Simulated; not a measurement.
# CoFe11Ga12Sc2, a composed functional: a self-consistent calculation at fixed positions

Program: an electronic-structure code (development build), plane waves with its own PAW datasets. The cell is a crystal's, with a point defect. It was generated, and needn't be a real material.

## Input

Lengths are in Å, energies in eV and positions fractional. Keys for the starting density, mixing and convergence are left out.

```yaml
crystal:
  lattice:
    - [-3.989925, 4.518774, 7.404427]
    - [4.25729, -4.454628, 2.581383]
    - [4.094607, 4.42624, -2.356372]
  atoms:
    - { symbol: Co, position: [0.258485, 0.063547, 0.769683] }
    - { symbol: Fe, position: [0.73539, 0.501408, 0.768675] }
    - { symbol: Fe, position: [0.273548, 0.514106, 0.243774] }
    - { symbol: Fe, position: [0.744776, 0.011586, 0.201927] }
    - { symbol: Ga, position: [0.193005, 0.302215, 0.832115] }
    - { symbol: Ga, position: [0.673453, 0.764917, 0.849323] }
    - { symbol: Ga, position: [0.337217, 0.192149, 0.154885] }
    - { symbol: Ga, position: [0.817217, 0.612443, 0.112705] }
    - { symbol: Ga, position: [0.002727, 0.361342, 0.348154] }
    - { symbol: Ga, position: [0.501032, 0.858762, 0.341947] }
    - { symbol: Ga, position: [0.992443, 0.666009, 0.632029] }
    - { symbol: Ga, position: [0.51455, 0.14513, 0.663442] }
    - { symbol: Sc, position: [0.999025, 0.988198, 0.984257] }
    - { symbol: Sc, position: [0.489955, 0.511584, 0.984747] }
    - { symbol: Ga, position: [0.166988, 0.82265, 0.361044] }
    - { symbol: Ga, position: [0.680838, 0.316757, 0.319937] }
    - { symbol: Ga, position: [0.308339, 0.686636, 0.663973] }
    - { symbol: Ga, position: [0.841999, 0.150833, 0.651977] }
    - { symbol: Fe, position: [0.252813, 0.226775, 0.455353] }
    - { symbol: Fe, position: [0.748189, 0.746799, 0.485725] }
    - { symbol: Fe, position: [0.995045, 0.95701, 0.487011] }
    - { symbol: Fe, position: [0.50147, 0.473309, 0.51029] }
    - { symbol: Fe, position: [0.219238, 0.744288, 0.984218] }
    - { symbol: Fe, position: [0.766184, 0.256089, 0.059256] }
    - { symbol: Fe, position: [0.014609, 0.498375, 0.97883] }
    - { symbol: Fe, position: [0.535878, 0.02187, 0.029633] }
kpoints:
  mp_grid: { grid: [2, 3, 3], shift: [0.0, 0.5, 0.5] }
magnetization:
  spin_polarized: false
scf:
  occupations: { method: fermi_dirac }
  lower_state_search: "off"
hamiltonian:
  pseudopotentials: { kind: paw }
  xc: { exchange: r2scan, correlation: pbesol }
basis:
  ecutwfc: 500
```

## Result

- Free energy: -104344.5417 eV per cell, -4013.2516 eV per atom (its zero depends on the PAW datasets)
- Energy extrapolated to zero smearing: -104343.9921 eV per cell
- Valence electrons: 371
- k-points at the start of the run: 10
- Spin: not polarised

Electrons near each atom are the smooth valence density's integral over a sphere (radii in Å: Co 1.39, Fe 1.40, Ga 1.40, Sc 1.40). The spheres may overlap, only waves up to 11 Å⁻¹ are summed, and the values aren't ionic charges.

| Atom | Electrons |
|---|---|
| Co 1 | 17.41 |
| Fe 2 | 16.41 |
| Fe 3 | 15.88 |
| Fe 4 | 16.54 |
| Ga 5 | 13.06 |
| Ga 6 | 12.86 |
| Ga 7 | 12.56 |
| Ga 8 | 12.74 |
| Ga 9 | 12.16 |
| Ga 10 | 12.16 |
| Ga 11 | 12.31 |
| Ga 12 | 12.17 |
| Sc 13 | 9.40 |
| Sc 14 | 9.55 |
| Ga 15 | 12.35 |
| Ga 16 | 12.74 |
| Ga 17 | 12.10 |
| Ga 18 | 12.09 |
| Fe 19 | 15.90 |
| Fe 20 | 15.79 |
| Fe 21 | 15.94 |
| Fe 22 | 15.85 |
| Fe 23 | 15.87 |
| Fe 24 | 16.75 |
| Fe 25 | 15.89 |
| Fe 26 | 16.21 |

Long-wave Fourier components of the smooth valence density, as its integral over the cell times exp(-iG·r), in electrons:

| h k l | d, Å | Re | Im |
|---|---|---|---|
| 1 0 0 | 8.752 | -0.11 | 2.33 |
| 0 1 0 | 6.163 | -3.51 | -5.62 |
| 1 -1 0 | 6.112 | -1.45 | -13.7 |
| 0 0 1 | 6.069 | 2.12 | -5.19 |
| 1 0 -1 | 5.862 | -8.72 | 2.97 |
| 0 1 -1 | 5.076 | 2.58 | -3.17 |
| 1 -1 1 | 4.456 | -17.9 | 23.0 |
| 1 0 1 | 4.415 | 4.90 | 10.9 |
| 1 1 0 | 4.386 | -9.21 | 8.02 |
| 2 0 0 | 4.376 | -46.7 | -6.93 |
| 2 -1 0 | 4.331 | -8.24 | -11.6 |
| 1 1 -1 | 4.328 | -43.2 | 3.27 |
| 2 0 -1 | 4.183 | -22.5 | -10.3 |
| 1 -1 -1 | 4.171 | -72.6 | -11.4 |

This state isn't known to be the ground state.
